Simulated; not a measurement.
# NaBr6CeCs2, r2SCAN: a self-consistent calculation at fixed positions

Program: an electronic-structure code (development build), plane waves with its own PAW datasets. The cell is a known structure type with other elements put in, at an estimated volume. It was generated, and needn't be a real material.

## Input

Lengths are in Å, energies in eV and positions fractional. Keys for the starting density, mixing and convergence are left out.

```yaml
crystal:
  lattice:
    - [0.0, 5.723993, 5.723993]
    - [5.723993, 0.0, 5.723993]
    - [5.723993, 5.723993, 0.0]
  atoms:
    - { symbol: Na, position: [0.5, 0.5, 0.5] }
    - { symbol: Br, position: [0.7554, 0.2446, 0.2446] }
    - { symbol: Br, position: [0.2446, 0.7554, 0.2446] }
    - { symbol: Br, position: [0.2446, 0.7554, 0.7554] }
    - { symbol: Br, position: [0.7554, 0.2446, 0.7554] }
    - { symbol: Br, position: [0.2446, 0.2446, 0.7554] }
    - { symbol: Br, position: [0.7554, 0.7554, 0.2446] }
    - { symbol: Ce, position: [0.0, 0.0, 0.0] }
    - { symbol: Cs, position: [0.25, 0.25, 0.25] }
    - { symbol: Cs, position: [0.75, 0.75, 0.75] }
kpoints:
  mp_grid: { grid: [3, 3, 3], shift: [0.0, 0.0, 0.0] }
magnetization:
  spin_polarized: false
scf:
  occupations: { method: gaussian, width: 0.0127 }
  lower_state_search: standard
hamiltonian:
  pseudopotentials: { kind: paw }
  xc: r2scan
basis:
  ecutwfc: 500
```

## Result

- Free energy: -36227.4458 eV per cell, -3622.7446 eV per atom (its zero depends on the PAW datasets)
- Energy extrapolated to zero smearing: -36227.4422 eV per cell
- Valence electrons: 81
- k-points at the start of the run: 4
- Spin: not polarised

Electrons near each atom are the smooth valence density's integral over a sphere (radii in Å: Na 1.40, Br 1.40, Ce 1.40, Cs 1.40). The spheres may overlap, only waves up to 11 Å⁻¹ are summed, and the values aren't ionic charges.

| Atom | Electrons |
|---|---|
| Na 1 | 8.23 |
| Br 2 | 6.16 |
| Br 3 | 6.16 |
| Br 4 | 6.16 |
| Br 5 | 6.16 |
| Br 6 | 6.16 |
| Br 7 | 6.16 |
| Ce 8 | 9.36 |
| Cs 9 | 6.66 |
| Cs 10 | 6.66 |

Long-wave Fourier components of the smooth valence density, as its integral over the cell times exp(-iG·r), in electrons:

| h k l | d, Å | Re | Im |
|---|---|---|---|
| 0 0 1 | 6.609 | 2.47 | 0.00 |
| 0 1 0 | 6.609 | 2.47 | 0.00 |
| 1 0 0 | 6.609 | 2.47 | 0.00 |
| 1 1 1 | 6.609 | 2.47 | 0.00 |
| 0 1 1 | 5.724 | 15.3 | 0.00 |
| 1 0 1 | 5.724 | 15.3 | 0.00 |
| 1 1 0 | 5.724 | 15.3 | 0.00 |
| 0 1 -1 | 4.048 | 14.7 | 0.00 |
| 1 0 -1 | 4.048 | 14.7 | 0.00 |
| 1 1 2 | 4.048 | 14.7 | 0.00 |
| 1 2 1 | 4.048 | 14.7 | 0.00 |
| 1 -1 0 | 4.048 | 14.7 | 0.00 |
| 2 1 1 | 4.048 | 14.7 | 0.00 |
| 0 1 2 | 3.452 | -1.60 | 0.00 |

This state isn't known to be the ground state.
